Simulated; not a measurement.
# SnRh, PBE: a self-consistent calculation at fixed positions

Program: an electronic-structure code (development build), plane waves with its own PAW datasets. The cell is a known structure type with other elements put in, at an estimated volume. It was generated, and needn't be a real material.

## Input

Lengths are in Å, energies in eV and positions fractional. Keys for the starting density, mixing and convergence are left out.

```yaml
crystal:
  lattice:
    - [3.344556, 0.0, 0.0]
    - [0.0, 3.344556, 0.0]
    - [0.0, 0.0, 3.344556]
  atoms:
    - { symbol: Sn, position: [0.5, 0.5, 0.5] }
    - { symbol: Rh, position: [0.0, 0.0, 0.0] }
kpoints:
  mp_grid: { grid: [5, 5, 5], shift: [0.5, 0.5, 0.5] }
magnetization:
  spin_polarized: false
scf:
  occupations: { method: fermi_dirac, width: 0.1116 }
  lower_state_search: "off"
hamiltonian:
  pseudopotentials: { kind: paw }
  xc: pbe
basis:
  ecutwfc: 420
```

## Result

- Free energy: -12427.6487 eV per cell, -6213.8244 eV per atom (its zero depends on the PAW datasets)
- Energy extrapolated to zero smearing: -12427.6137 eV per cell
- Valence electrons: 31
- k-points at the start of the run: 10
- Spin: not polarised

Electrons near each atom are the smooth valence density's integral over a sphere (radii in Å: Sn 1.40, Rh 1.40). The spheres may overlap, only waves up to 11 Å⁻¹ are summed, and the values aren't ionic charges.

| Atom | Electrons |
|---|---|
| Sn 1 | 12.23 |
| Rh 2 | 16.17 |

Long-wave Fourier components of the smooth valence density, as the integral over the cell of the density times exp(-iG·r), in electrons:

| h k l | d, Å | Re | Im |
|---|---|---|---|
| 0 0 1 | 3.345 | 2.83 | 0.00 |
| 0 1 0 | 3.345 | 2.83 | 0.00 |
| 1 0 0 | 3.345 | 2.83 | 0.00 |
| 0 1 1 | 2.365 | 14.8 | 0.00 |
| 0 1 -1 | 2.365 | 14.8 | 0.00 |
| 1 0 1 | 2.365 | 14.8 | 0.00 |
| 1 0 -1 | 2.365 | 14.8 | 0.00 |
| 1 1 0 | 2.365 | 14.8 | 0.00 |
| 1 -1 0 | 2.365 | 14.8 | 0.00 |
| 1 1 1 | 1.931 | 1.33 | 0.00 |
| 1 1 -1 | 1.931 | 1.33 | 0.00 |
| 1 -1 1 | 1.931 | 1.33 | 0.00 |
| 1 -1 -1 | 1.931 | 1.33 | 0.00 |
| 0 0 2 | 1.672 | 8.88 | 0.00 |

This state isn't known to be the ground state.
